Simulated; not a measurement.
# Rb4F12V4, PBE: a self-consistent calculation at fixed positions

Program: an electronic-structure code (development build), plane waves with its own PAW datasets. The cell is strained, with displaced atoms. It was generated, and needn't be a real material.

## Input

Lengths are in Å, energies in eV and positions fractional. Keys for the starting density, mixing and convergence are left out.

```yaml
crystal:
  lattice:
    - [8.345979, 4.279719, 0.321175]
    - [0.058195, 8.443049, 0.276336]
    - [0.091504, 0.138168, 4.03825]
  atoms:
    - { symbol: Rb, position: [0.991745, 0.009142, 0.014371] }
    - { symbol: Rb, position: [0.973967, 0.507722, 0.994837] }
    - { symbol: Rb, position: [0.496861, 0.257885, 0.009296] }
    - { symbol: Rb, position: [0.502172, 0.757437, 0.996337] }
    - { symbol: F, position: [0.270621, 0.11532, 0.010601] }
    - { symbol: F, position: [0.260977, 0.628086, 0.997054] }
    - { symbol: F, position: [0.737362, 0.370482, 0.015572] }
    - { symbol: F, position: [0.75928, 0.870418, 0.977877] }
    - { symbol: F, position: [0.00057, 0.233076, 0.529748] }
    - { symbol: F, position: [0.986196, 0.759768, 0.527505] }
    - { symbol: F, position: [0.512468, 0.976231, 0.558917] }
    - { symbol: F, position: [0.517817, 0.484141, 0.505013] }
    - { symbol: F, position: [0.228316, 0.380819, 0.517144] }
    - { symbol: F, position: [0.263798, 0.84919, 0.536058] }
    - { symbol: F, position: [0.773501, 0.137482, 0.444917] }
    - { symbol: F, position: [0.761708, 0.622933, 0.507586] }
    - { symbol: V, position: [0.26181, 0.126752, 0.484599] }
    - { symbol: V, position: [0.261685, 0.607635, 0.470907] }
    - { symbol: V, position: [0.776286, 0.379155, 0.489969] }
    - { symbol: V, position: [0.761631, 0.860638, 0.492631] }
kpoints:
  mp_grid: { grid: [2, 3, 5], shift: [0.5, 0.0, 0.0] }
magnetization:
  spin_polarized: false
scf:
  occupations: { method: fermi_dirac }
  lower_state_search: "off"
hamiltonian:
  pseudopotentials: { kind: paw }
  xc: pbe
basis:
  ecutwfc: 420
```

## Result

- Free energy: -34430.2129 eV per cell, -1721.5106 eV per atom (its zero depends on the PAW datasets)
- Energy extrapolated to zero smearing: -34429.7384 eV per cell
- Valence electrons: 172
- k-points at the start of the run: 15
- Spin: not polarised

Electrons near each atom are the smooth valence density's integral over a sphere (radii in Å: Rb 1.40, F 0.96, V 1.40). The spheres may overlap, only waves up to 11 Å⁻¹ are summed, and the values aren't ionic charges.

| Atom | Electrons |
|---|---|
| Rb 1 | 7.53 |
| Rb 2 | 7.53 |
| Rb 3 | 7.50 |
| Rb 4 | 7.52 |
| F 5 | 6.75 |
| F 6 | 6.74 |
| F 7 | 6.74 |
| F 8 | 6.75 |
| F 9 | 6.75 |
| F 10 | 6.75 |
| F 11 | 6.73 |
| F 12 | 6.71 |
| F 13 | 6.73 |
| F 14 | 6.70 |
| F 15 | 6.72 |
| F 16 | 6.76 |
| V 17 | 12.32 |
| V 18 | 12.32 |
| V 19 | 12.62 |
| V 20 | 12.63 |

Long-wave Fourier components of the smooth valence density, as its integral over the cell times exp(-iG·r), in electrons:

| h k l | d, Å | Re | Im |
|---|---|---|---|
| 1 0 0 | 8.310 | 1.31 | 3.42 |
| 1 1 0 | 7.553 | -1.12 | -2.45 |
| 0 1 0 | 7.482 | -1.92 | 1.05 |
| 2 1 0 | 4.654 | 2.26 | 0.60 |
| 1 -1 0 | 4.605 | 1.12 | 0.75 |
| 1 2 0 | 4.214 | -41.4 | -3.86 |
| 2 0 0 | 4.155 | -40.4 | 13.2 |
| 0 0 1 | 4.029 | -40.3 | 0.48 |
| 2 2 0 | 3.776 | 6.10 | 1.34 |
| 0 2 0 | 3.741 | -2.02 | 2.21 |
| 1 0 1 | 3.689 | -2.76 | -0.83 |
| 1 1 1 | 3.678 | 3.47 | -3.29 |
| 0 1 1 | 3.607 | -1.41 | 1.39 |
| 1 0 -1 | 3.564 | -5.33 | 0.01 |

This state isn't known to be the ground state.
